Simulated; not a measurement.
# Au2CdSnTe4, r2SCAN with spin-orbit coupling: a self-consistent calculation at fixed positions

Program: an electronic-structure code (development build), plane waves with its own PAW datasets. The cell is a known structure type with other elements put in, then strained and with its atoms displaced. It was generated, and needn't be a real material.

## Input

Lengths are in Å, energies in eV and positions fractional. Keys for the starting density, mixing and convergence are left out.

```yaml
crystal:
  lattice:
    - [-4.213705, 4.04193, 3.593161]
    - [4.220211, -4.058036, 3.619557]
    - [4.042232, 3.886563, -3.611962]
  atoms:
    - { symbol: Au, position: [0.494659, 0.015883, 0.488635] }
    - { symbol: Au, position: [0.990126, 0.475174, 0.475642] }
    - { symbol: Cd, position: [0.509434, 0.541776, 0.068784] }
    - { symbol: Sn, position: [0.955238, 0.981032, 0.015609] }
    - { symbol: Te, position: [0.35761, 0.398831, 0.33523] }
    - { symbol: Te, position: [0.562281, 0.921223, 0.995551] }
    - { symbol: Te, position: [0.081445, 0.080482, 0.609654] }
    - { symbol: Te, position: [0.914323, 0.548776, 0.969256] }
kpoints:
  mp_grid: { grid: [4, 4, 3], shift: [0.0, 0.0, 0.0] }
magnetization:
  noncollinear: true
  spin_orbit: true
scf:
  occupations: { method: fermi_dirac }
hamiltonian:
  pseudopotentials: { kind: paw_fr }
  xc: r2scan
basis:
  ecutwfc: 500
```

## Result

- Free energy: -68495.9013 eV per cell, -8561.9877 eV per atom (its zero depends on the PAW datasets)
- Energy extrapolated to zero smearing: -68495.8372 eV per cell
- Valence electrons: 136
- k-points at the start of the run: 26
- Spin: spinor wavefunctions, with every site's spin moment under 0.01 μB

Electrons near each atom are the smooth valence density's integral over a sphere (radii in Å: Au 1.40, Cd 1.40, Sn 1.40, Te 1.40). The spheres may overlap, only waves up to 11 Å⁻¹ are summed, and the values aren't ionic charges.

| Atom | Electrons |
|---|---|
| Au 1 | 17.55 |
| Au 2 | 17.56 |
| Cd 3 | 18.84 |
| Sn 4 | 12.39 |
| Te 5 | 14.25 |
| Te 6 | 14.22 |
| Te 7 | 13.99 |
| Te 8 | 14.02 |

Long-wave Fourier components of the smooth valence density, as its integral over the cell times exp(-iG·r), in electrons:

| h k l | d, Å | Re | Im |
|---|---|---|---|
| 1 -1 0 | 5.842 | 5.06 | 8.56 |
| 0 0 1 | 5.600 | 4.17 | -12.1 |
| 0 1 0 | 5.436 | -5.37 | -2.29 |
| 1 0 -1 | 5.428 | -5.12 | 4.44 |
| 0 1 -1 | 5.346 | -6.38 | 7.04 |
| 1 0 0 | 5.322 | -4.02 | -0.35 |
| 1 -1 -1 | 4.128 | 17.2 | 12.3 |
| 1 -1 1 | 3.962 | 28.0 | -4.00 |
| 1 1 -1 | 3.606 | 8.38 | 2.23 |
| 1 -2 0 | 3.316 | -2.35 | 15.8 |
| 2 -1 -1 | 3.306 | -5.65 | -26.7 |
| 1 -2 1 | 3.251 | -7.81 | 31.7 |
| 2 -1 0 | 3.238 | -0.66 | -29.3 |
| 1 0 -2 | 3.221 | 1.07 | 14.8 |

This state isn't known to be the ground state.
